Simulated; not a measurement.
# Se6Si2Tl2, PBE: a self-consistent calculation at fixed positions

Program: an electronic-structure code (development build), plane waves with its own PAW datasets. The cell is a known structure type with other elements put in, then strained and with its atoms displaced. It was generated, and needn't be a real material.

## Input

Lengths are in Å, energies in eV and positions fractional. Keys for the starting density, mixing and convergence are left out.

```yaml
crystal:
  lattice:
    - [-2.837143, -0.022188, 6.478851]
    - [6.320335, -0.015437, 0.07706]
    - [1.726439, 6.029319, 3.25035]
  atoms:
    - { symbol: Se, position: [0.077131, 0.047491, 0.922754] }
    - { symbol: Se, position: [0.990981, 0.457355, 0.121005] }
    - { symbol: Si, position: [0.735345, 0.797424, 0.049227] }
    - { symbol: Si, position: [0.742164, 0.349505, 0.960912] }
    - { symbol: Se, position: [0.524883, 0.946556, 0.097567] }
    - { symbol: Se, position: [0.631743, 0.567322, 0.892563] }
    - { symbol: Se, position: [0.716724, 0.586648, 0.320593] }
    - { symbol: Se, position: [0.03252, 0.405619, 0.671542] }
    - { symbol: Tl, position: [0.081474, 0.101157, 0.35225] }
    - { symbol: Tl, position: [0.479263, 0.933905, 0.646968] }
kpoints:
  mp_grid: { grid: [3, 4, 3], shift: [0.5, 0.0, 0.5] }
magnetization:
  spin_polarized: false
scf:
  occupations: { method: cold, width: 0.2011 }
  lower_state_search: "off"
hamiltonian:
  pseudopotentials: { kind: paw }
  xc: pbe
basis:
  ecutwfc: 420
```

## Result

- Free energy: -56970.6313 eV per cell, -5697.0631 eV per atom (its zero depends on the PAW datasets)
- Energy extrapolated to zero smearing: -56970.6183 eV per cell
- Valence electrons: 130
- k-points at the start of the run: 19
- Spin: not polarised

Electrons near each atom are the smooth valence density's integral over a sphere (radii in Å: Se 1.40, Si 1.40, Tl 1.40). The spheres may overlap, only waves up to 11 Å⁻¹ are summed, and the values aren't ionic charges.

| Atom | Electrons |
|---|---|
| Se 1 | 15.27 |
| Se 2 | 15.08 |
| Si 3 | 5.27 |
| Si 4 | 4.77 |
| Se 5 | 15.51 |
| Se 6 | 15.72 |
| Se 7 | 15.35 |
| Se 8 | 15.08 |
| Tl 9 | 11.19 |
| Tl 10 | 11.13 |

Long-wave Fourier components of the smooth valence density, as its integral over the cell times exp(-iG·r), in electrons:

| h k l | d, Å | Re | Im |
|---|---|---|---|
| 0 0 1 | 6.048 | 25.5 | -3.03 |
| 1 0 0 | 5.756 | 12.6 | 16.8 |
| 1 0 1 | 5.713 | 8.22 | 6.68 |
| 1 -1 0 | 5.545 | 1.10 | 4.86 |
| 0 1 0 | 5.261 | -6.19 | 0.39 |
| 0 1 1 | 5.228 | 7.09 | 4.77 |
| 1 -1 1 | 4.087 | -4.89 | -4.56 |
| 1 -1 -1 | 4.087 | 10.1 | 0.37 |
| 1 1 1 | 3.684 | 0.19 | -0.09 |
| 1 0 -1 | 3.442 | -11.1 | 6.62 |
| 1 0 2 | 3.414 | -13.6 | -0.20 |
| 2 -1 0 | 3.347 | 18.3 | 14.0 |
| 2 -1 1 | 3.338 | -11.0 | -14.6 |
| 0 1 -1 | 3.327 | -1.48 | 2.48 |

This state isn't known to be the ground state.
